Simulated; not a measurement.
# Nb4Se8Ga, LDA: a self-consistent calculation at fixed positions

Program: an electronic-structure code (development build), plane waves with its own PAW datasets. The cell matches entry 1008802 of the Crystallography Open Database, at 1.003 times its volume per atom.

## Input

Lengths are in Å, energies in eV and positions fractional. Keys for the starting density, mixing and convergence are left out.

```yaml
crystal:
  lattice:
    - [0.0, 5.215878, 5.215878]
    - [5.215878, 0.0, 5.215878]
    - [5.215878, 5.215878, 0.0]
  atoms:
    - { symbol: Nb, position: [0.3969, 0.3969, 0.3969] }
    - { symbol: Nb, position: [0.8093, 0.3969, 0.3969] }
    - { symbol: Nb, position: [0.3969, 0.3969, 0.8093] }
    - { symbol: Nb, position: [0.3969, 0.8093, 0.3969] }
    - { symbol: Se, position: [0.6357, 0.6357, 0.6357] }
    - { symbol: Se, position: [0.0929, 0.6357, 0.6357] }
    - { symbol: Se, position: [0.6357, 0.6357, 0.0929] }
    - { symbol: Se, position: [0.6357, 0.0929, 0.6357] }
    - { symbol: Se, position: [0.1344, 0.1344, 0.1344] }
    - { symbol: Se, position: [0.5968, 0.1344, 0.1344] }
    - { symbol: Se, position: [0.1344, 0.1344, 0.5968] }
    - { symbol: Se, position: [0.1344, 0.5968, 0.1344] }
    - { symbol: Ga, position: [0.0, 0.0, 0.0] }
kpoints:
  mp_grid: { grid: [3, 3, 3], shift: [0.0, 0.0, 0.0] }
magnetization:
  spin_polarized: false
scf:
  occupations: { method: fermi_dirac }
  lower_state_search: "off"
hamiltonian:
  pseudopotentials: { kind: paw }
  xc: lda
basis:
  ecutwfc: 420
```

## Result

- Free energy: -64554.4628 eV per cell, -4965.7279 eV per atom (its zero depends on the PAW datasets)
- Energy extrapolated to zero smearing: -64554.3582 eV per cell
- Valence electrons: 193
- k-points at the start of the run: 4
- Spin: not polarised

Electrons near each atom are the smooth valence density's integral over a sphere (radii in Å: Nb 1.40, Se 1.40, Ga 1.40). The spheres may overlap, only waves up to 11 Å⁻¹ are summed, and the values aren't ionic charges.

| Atom | Electrons |
|---|---|
| Nb 1 | 11.40 |
| Nb 2 | 11.40 |
| Nb 3 | 11.40 |
| Nb 4 | 11.40 |
| Se 5 | 15.20 |
| Se 6 | 15.20 |
| Se 7 | 15.20 |
| Se 8 | 15.20 |
| Se 9 | 15.11 |
| Se 10 | 15.11 |
| Se 11 | 15.11 |
| Se 12 | 15.11 |
| Ga 13 | 12.17 |

Long-wave Fourier components of the smooth valence density, as its integral over the cell times exp(-iG·r), in electrons:

| h k l | d, Å | Re | Im |
|---|---|---|---|
| 0 0 1 | 6.023 | -9.91 | -8.90 |
| 0 1 0 | 6.023 | -9.91 | -8.90 |
| 1 0 0 | 6.023 | -9.91 | -8.90 |
| 1 1 1 | 6.023 | -9.91 | 8.90 |
| 0 1 1 | 5.216 | 8.43 | 0.00 |
| 1 0 1 | 5.216 | 8.43 | 0.00 |
| 1 1 0 | 5.216 | 8.43 | 0.00 |
| 0 1 -1 | 3.688 | 13.9 | 0.00 |
| 1 0 -1 | 3.688 | 13.9 | 0.00 |
| 1 1 2 | 3.688 | 13.9 | 0.00 |
| 1 2 1 | 3.688 | 13.9 | 0.00 |
| 1 -1 0 | 3.688 | 13.9 | 0.00 |
| 2 1 1 | 3.688 | 13.9 | 0.00 |
| 0 1 2 | 3.145 | 15.7 | -9.93 |

This state isn't known to be the ground state.
